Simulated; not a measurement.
# Sm4Zn2Si2O8, PBE: a self-consistent calculation at fixed positions

Program: an electronic-structure code (development build), plane waves with its own PAW datasets. The cell is a known structure type with other elements put in, then strained and with its atoms displaced. It was generated, and needn't be a real material.

## Input

Lengths are in Å, energies in eV and positions fractional. Keys for the starting density, mixing and convergence are left out.

```yaml
crystal:
  lattice:
    - [7.268748, 0.036389, 0.019635]
    - [0.028199, 5.662371, -0.103899]
    - [0.005182, -0.100126, 6.006069]
  atoms:
    - { symbol: Sm, position: [0.736461, 0.702828, 0.0163] }
    - { symbol: Sm, position: [0.251207, 0.300098, 0.500974] }
    - { symbol: Sm, position: [0.529917, 0.193046, 0.01644] }
    - { symbol: Sm, position: [0.995275, 0.801869, 0.495647] }
    - { symbol: Zn, position: [0.002148, 0.188747, 0.035323] }
    - { symbol: Zn, position: [0.509001, 0.803324, 0.49286] }
    - { symbol: Si, position: [0.203017, 0.699814, 0.036737] }
    - { symbol: Si, position: [0.758392, 0.323513, 0.539615] }
    - { symbol: O, position: [0.746063, 0.598014, 0.413253] }
    - { symbol: O, position: [0.246018, 0.393296, 0.931424] }
    - { symbol: O, position: [0.546447, 0.131146, 0.418666] }
    - { symbol: O, position: [0.066276, 0.834752, 0.948018] }
    - { symbol: O, position: [0.918507, 0.191765, 0.34161] }
    - { symbol: O, position: [0.454255, 0.775949, 0.857237] }
    - { symbol: O, position: [0.292321, 0.691946, 0.314947] }
    - { symbol: O, position: [0.792527, 0.311452, 0.808853] }
kpoints:
  mp_grid: { grid: [3, 3, 3], shift: [0.0, 0.0, 0.5] }
magnetization:
  spin_polarized: false
scf:
  occupations: { method: fermi_dirac }
  lower_state_search: "off"
hamiltonian:
  pseudopotentials: { kind: paw }
  xc: pbe
basis:
  ecutwfc: 420
```

## Result

- Free energy: -45415.4601 eV per cell, -2838.4663 eV per atom (its zero depends on the PAW datasets)
- Energy extrapolated to zero smearing: -45414.0031 eV per cell
- Valence electrons: 144
- k-points at the start of the run: 14
- Spin: not polarised

Electrons near each atom are the smooth valence density's integral over a sphere (radii in Å: Sm 1.40, Zn 1.40, Si 1.40, O 0.95). The spheres may overlap, only waves up to 11 Å⁻¹ are summed, and the values aren't ionic charges.

| Atom | Electrons |
|---|---|
| Sm 1 | 13.86 |
| Sm 2 | 13.76 |
| Sm 3 | 13.83 |
| Sm 4 | 13.91 |
| Zn 5 | 11.42 |
| Zn 6 | 11.52 |
| Si 7 | 6.37 |
| Si 8 | 5.20 |
| O 9 | 5.78 |
| O 10 | 5.66 |
| O 11 | 5.66 |
| O 12 | 6.03 |
| O 13 | 5.72 |
| O 14 | 5.57 |
| O 15 | 5.71 |
| O 16 | 5.79 |

Long-wave Fourier components of the smooth valence density, as its integral over the cell times exp(-iG·r), in electrons:

| h k l | d, Å | Re | Im |
|---|---|---|---|
| 1 0 0 | 7.269 | -0.71 | 4.10 |
| 0 0 1 | 6.003 | 0.69 | -7.56 |
| 0 1 0 | 5.660 | 2.85 | 1.40 |
| 1 0 1 | 4.637 | 1.25 | 7.39 |
| 1 0 -1 | 4.620 | -0.30 | 11.7 |
| 1 1 0 | 4.487 | -7.47 | 0.00 |
| 1 -1 0 | 4.444 | 7.41 | 2.73 |
| 0 1 -1 | 4.192 | -0.04 | -7.43 |
| 0 1 1 | 4.048 | 0.04 | -12.6 |
| 1 1 -1 | 3.639 | 4.13 | -1.36 |
| 2 0 0 | 3.634 | 11.0 | -1.77 |
| 1 -1 1 | 3.624 | 1.85 | -2.09 |
| 1 1 1 | 3.551 | 6.15 | -2.42 |
| 1 -1 -1 | 3.522 | -0.80 | 0.13 |

This state isn't known to be the ground state.
